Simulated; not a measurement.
# ZrCs2Br6, r2SCAN: a self-consistent calculation at fixed positions

Program: an electronic-structure code (development build), plane waves with its own PAW datasets. The cell is a known structure type with other elements put in, at an estimated volume. It was generated, and needn't be a real material.

## Input

Lengths are in Å, energies in eV and positions fractional. Keys for the starting density, mixing and convergence are left out.

```yaml
crystal:
  lattice:
    - [0.0, 5.392735, 5.392735]
    - [5.392735, 0.0, 5.392735]
    - [5.392735, 5.392735, 0.0]
  atoms:
    - { symbol: Zr, position: [0.0, 0.0, 0.0] }
    - { symbol: Cs, position: [0.25, 0.25, 0.25] }
    - { symbol: Cs, position: [0.75, 0.75, 0.75] }
    - { symbol: Br, position: [0.765, 0.235, 0.235] }
    - { symbol: Br, position: [0.235, 0.765, 0.235] }
    - { symbol: Br, position: [0.235, 0.765, 0.765] }
    - { symbol: Br, position: [0.765, 0.235, 0.765] }
    - { symbol: Br, position: [0.235, 0.235, 0.765] }
    - { symbol: Br, position: [0.765, 0.765, 0.235] }
kpoints:
  mp_grid: { grid: [3, 3, 3], shift: [0.0, 0.0, 0.0] }
magnetization:
  spin_polarized: false
scf:
  occupations: { method: fermi_dirac, width: 0.0381 }
  lower_state_search: "off"
hamiltonian:
  pseudopotentials: { kind: paw }
  xc: r2scan
basis:
  ecutwfc: 500
```

## Result

- Free energy: -32340.9478 eV per cell, -3593.4386 eV per atom (its zero depends on the PAW datasets)
- Energy extrapolated to zero smearing: -32340.9478 eV per cell
- Valence electrons: 72
- k-points at the start of the run: 4
- Spin: not polarised

Electrons near each atom are the smooth valence density's integral over a sphere (radii in Å: Zr 1.40, Cs 1.40, Br 1.40). The spheres may overlap, only waves up to 11 Å⁻¹ are summed, and the values aren't ionic charges.

| Atom | Electrons |
|---|---|
| Zr 1 | 10.10 |
| Cs 2 | 6.68 |
| Cs 3 | 6.68 |
| Br 4 | 6.19 |
| Br 5 | 6.19 |
| Br 6 | 6.19 |
| Br 7 | 6.19 |
| Br 8 | 6.19 |
| Br 9 | 6.19 |

Long-wave Fourier components of the smooth valence density, as its integral over the cell times exp(-iG·r), in electrons:

| h k l | d, Å | Re | Im |
|---|---|---|---|
| 0 0 1 | 6.227 | 13.0 | 0.00 |
| 0 1 0 | 6.227 | 13.0 | 0.00 |
| 1 0 0 | 6.227 | 13.0 | 0.00 |
| 1 1 1 | 6.227 | 13.0 | 0.00 |
| 0 1 1 | 5.393 | 7.91 | 0.00 |
| 1 0 1 | 5.393 | 7.91 | 0.00 |
| 1 1 0 | 5.393 | 7.91 | 0.00 |
| 0 1 -1 | 3.813 | 8.14 | 0.00 |
| 1 0 -1 | 3.813 | 8.14 | 0.00 |
| 1 1 2 | 3.813 | 8.14 | 0.00 |
| 1 2 1 | 3.813 | 8.14 | 0.00 |
| 1 -1 0 | 3.813 | 8.14 | 0.00 |
| 2 1 1 | 3.813 | 8.14 | 0.00 |
| 0 1 2 | 3.252 | 5.68 | 0.00 |

This state isn't known to be the ground state.
